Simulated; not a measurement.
# S2Ag2Cu2, r2SCAN +U: a self-consistent calculation at fixed positions

Program: an electronic-structure code (development build), plane waves with its own PAW datasets. The cell is strained, with displaced atoms. It was generated, and needn't be a real material.

## Input

Lengths are in Å, energies in eV and positions fractional. Keys for the starting density, mixing and convergence are left out.

```yaml
crystal:
  lattice:
    - [2.067996, 3.394092, -0.071221]
    - [2.036769, -3.375055, 0.099784]
    - [-0.056211, 0.205155, -7.738982]
  atoms:
    - { symbol: S, position: [0.774158, 0.201617, 0.750166] }
    - { symbol: S, position: [0.238958, 0.807633, 0.247453] }
    - { symbol: Ag, position: [0.997235, 0.99492, 0.996504] }
    - { symbol: Ag, position: [0.973089, 0.972063, 0.502523] }
    - { symbol: Cu, position: [0.465003, 0.566154, 0.753012] }
    - { symbol: Cu, position: [0.554751, 0.489241, 0.260328] }
kpoints:
  mp_grid: { grid: [5, 5, 3], shift: [0.5, 0.5, 0.0] }
magnetization:
  spin_polarized: false
scf:
  occupations: { method: fermi_dirac }
  lower_state_search: "off"
hamiltonian:
  pseudopotentials: { kind: paw }
  xc: r2scan
  hubbard:
    projectors: all-electron-ortho-atomic
    sites: [{ species: Cu, l: d, u_eff: 6.83 }]
basis:
  ecutwfc: 500
```

## Result

- Free energy: -30281.8365 eV per cell, -5046.9728 eV per atom (its zero depends on the PAW datasets)
- Energy extrapolated to zero smearing: -30281.8365 eV per cell
- Valence electrons: 88
- k-points at the start of the run: 38
- Spin: not polarised

Electrons near each atom are the smooth valence density's integral over a sphere (radii in Å: S 1.32, Ag 1.40, Cu 1.40). The spheres may overlap, only waves up to 11 Å⁻¹ are summed, and the values aren't ionic charges.

| Atom | Electrons |
|---|---|
| S 1 | 5.57 |
| S 2 | 5.55 |
| Ag 3 | 18.04 |
| Ag 4 | 18.18 |
| Cu 5 | 18.72 |
| Cu 6 | 18.74 |

Eigenvalues of the Hubbard occupation matrices (for one spin):

- Cu 5 3d: 0.98 0.99 0.99 0.99 0.99
- Cu 6 3d: 0.98 0.99 0.99 0.99 0.99

Long-wave Fourier components of the smooth valence density, as the integral over the cell of the density times exp(-iG·r), in electrons:

| h k l | d, Å | Re | Im |
|---|---|---|---|
| 0 0 1 | 7.731 | -0.75 | 0.70 |
| 0 0 2 | 3.865 | -10.0 | 2.76 |
| 1 0 0 | 3.524 | -1.37 | 4.44 |
| 0 1 0 | 3.493 | 0.06 | 8.05 |
| 1 -1 0 | 3.381 | 48.0 | 2.77 |
| 0 1 -1 | 3.231 | 2.55 | -3.24 |
| 1 0 1 | 3.224 | 3.34 | -2.25 |
| 1 0 -1 | 3.189 | -1.70 | -2.61 |
| 1 -1 1 | 3.158 | -17.9 | -0.69 |
| 0 1 1 | 3.138 | -0.84 | -0.09 |
| 1 -1 -1 | 3.040 | 16.2 | 1.53 |
| 0 1 -2 | 2.644 | 47.5 | -0.11 |
| 1 0 2 | 2.623 | 47.8 | -1.50 |
| 1 -1 2 | 2.613 | 3.13 | -0.74 |

This state isn't known to be the ground state.
